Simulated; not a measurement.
# O4F8, PBEsol: a self-consistent calculation at fixed positions

Program: an electronic-structure code (development build), plane waves with its own PAW datasets. The cell is a known structure type with other elements put in, at an estimated volume, with no exact symmetry. It was generated, and needn't be a real material.

## Input

Lengths are in Å, energies in eV and positions fractional. Keys for the starting density, mixing and convergence are left out.

```yaml
crystal:
  lattice:
    - [-0.06610737, 5.54668443, 0.12038195]
    - [5.355002, -0.06610737, -0.01242196]
    - [2.65348464, 2.65270314, -3.75912399]
  atoms:
    - { symbol: O, position: [0.350796, 0.110045, 0.794414] }
    - { symbol: O, position: [0.102079, 0.365786, 0.274243] }
    - { symbol: O, position: [0.653226, 0.887407, 0.209446] }
    - { symbol: O, position: [0.899393, 0.658516, 0.697267] }
    - { symbol: F, position: [0.601259, 0.207029, 0.609977] }
    - { symbol: F, position: [0.225874, 0.282509, 0.120731] }
    - { symbol: F, position: [0.296926, 0.206738, 0.582116] }
    - { symbol: F, position: [0.207029, 0.578253, 0.085045] }
    - { symbol: F, position: [0.3797, 0.809739, 0.387302] }
    - { symbol: F, position: [0.820954, 0.353298, 0.890126] }
    - { symbol: F, position: [0.709932, 0.795154, 0.413847] }
    - { symbol: F, position: [0.798625, 0.703872, 0.880122] }
kpoints:
  mp_grid: { grid: [4, 4, 5], shift: [0.5, 0.5, 0.5] }
magnetization:
  spin_polarized: false
scf:
  occupations: { method: fermi_dirac, width: 0.0518 }
  lower_state_search: "off"
hamiltonian:
  pseudopotentials: { kind: paw }
  xc: pbesol
basis:
  ecutwfc: 420
```

## Result

- Free energy: -8586.5899 eV per cell, -715.5492 eV per atom (its zero depends on the PAW datasets)
- Energy extrapolated to zero smearing: -8586.5899 eV per cell
- Valence electrons: 80
- k-points at the start of the run: 40
- Spin: not polarised

Electrons near each atom are the smooth valence density's integral over a sphere (radii in Å: O 0.95, F 0.96). The spheres may overlap, only waves up to 11 Å⁻¹ are summed, and the values aren't ionic charges.

| Atom | Electrons |
|---|---|
| O 1 | 7.16 |
| O 2 | 8.85 |
| O 3 | 6.85 |
| O 4 | 7.43 |
| F 5 | 7.38 |
| F 6 | 7.79 |
| F 7 | 7.30 |
| F 8 | 8.38 |
| F 9 | 7.04 |
| F 10 | 6.90 |
| F 11 | 7.35 |
| F 12 | 7.88 |

Long-wave Fourier components of the smooth valence density, as its integral over the cell times exp(-iG·r), in electrons:

| h k l | d, Å | Re | Im |
|---|---|---|---|
| 1 0 0 | 4.580 | -3.30 | -1.11 |
| 1 0 1 | 4.390 | 0.17 | -0.20 |
| 0 1 1 | 4.389 | -3.53 | -1.68 |
| 0 1 0 | 4.373 | -3.14 | -1.95 |
| 1 -1 0 | 3.897 | 1.11 | 0.53 |
| 0 0 1 | 3.810 | -0.76 | 0.29 |
| 1 1 1 | 3.805 | 0.38 | 1.97 |
| 1 -1 -1 | 2.772 | -27.6 | 4.24 |
| 2 0 1 | 2.771 | -25.4 | 2.62 |
| 1 1 0 | 2.731 | -27.6 | 1.56 |
| 1 -1 1 | 2.679 | 24.9 | 1.93 |
| 0 2 1 | 2.677 | 27.9 | -3.72 |
| 1 1 2 | 2.656 | 28.3 | 3.71 |
| 2 -1 0 | 2.392 | 7.09 | 0.67 |

This state isn't known to be the ground state.
